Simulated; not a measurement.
# NOH3, PBE: a self-consistent calculation at fixed positions

Program: an electronic-structure code (development build), plane waves with its own PAW datasets. The system is an isolated atom, molecule or cluster in a periodic box.

## Input

Lengths are in Å, energies in eV and positions fractional. Keys for the starting density, mixing and convergence are left out.

```yaml
crystal:
  lattice:
    - [9.335618, 0.0, 0.0]
    - [0.0, 9.279057, 0.0]
    - [0.0, 0.0, 10.298027]
  atoms:
    - { symbol: "N", position: [0.526899237, 0.468235351, 0.437196426] }
    - { symbol: O, position: [0.481911073, 0.511134253, 0.562005706] }
    - { symbol: H, position: [0.542544552, 0.564574266, 0.397860622] }
    - { symbol: H, position: [0.432787641, 0.435425734, 0.392341186] }
    - { symbol: H, position: [0.567212359, 0.541388544, 0.607658814] }
kpoints:
  mp_grid: { grid: [1, 1, 1], shift: [0.0, 0.0, 0.0] }
magnetization:
  spin_polarized: false
scf:
  occupations: { method: fermi_dirac }
  lower_state_search: "off"
hamiltonian:
  pseudopotentials: { kind: paw }
  xc: pbe
basis:
  ecutwfc: 420
```

## Result

- Free energy: -997.3373 eV per cell, -199.4675 eV per atom (its zero depends on the PAW datasets)
- Energy extrapolated to zero smearing: -997.3373 eV per cell
- Valence electrons: 14
- k-points at the start of the run: 1
- Spin: not polarised

Electrons near each atom are the smooth valence density's integral over a sphere (radii in Å: N 1.02, O 0.95, H 0.66). The spheres may overlap, only waves up to 11 Å⁻¹ are summed, and the values aren't ionic charges.

| Atom | Electrons |
|---|---|
| N 1 | 5.49 |
| O 2 | 5.95 |
| H 3 | 1.03 |
| H 4 | 0.93 |
| H 5 | 1.06 |

Long-wave Fourier components of the smooth valence density, as its integral over the cell times exp(-iG·r), in electrons:

| h k l | d, Å | Re | Im |
|---|---|---|---|
| 0 0 1 | 10.298 | -12.2 | -0.15 |
| 1 0 0 | 9.336 | -13.1 | 0.36 |
| 0 1 0 | 9.279 | -13.1 | -0.45 |
| 1 0 1 | 6.917 | 11.8 | -0.22 |
| 1 0 -1 | 6.917 | 11.0 | -0.38 |
| 0 1 1 | 6.894 | 10.8 | 0.43 |
| 0 1 -1 | 6.894 | 12.1 | 0.36 |
| 1 1 0 | 6.581 | 12.3 | 0.09 |
| 1 -1 0 | 6.581 | 12.2 | -0.70 |
| 1 1 1 | 5.545 | -10.6 | -0.07 |
| 1 1 -1 | 5.545 | -11.0 | -0.12 |
| 1 -1 1 | 5.545 | -11.6 | 0.62 |
| 1 -1 -1 | 5.545 | -9.68 | 0.60 |
| 0 0 2 | 5.149 | 7.61 | 0.05 |

This state isn't known to be the ground state.
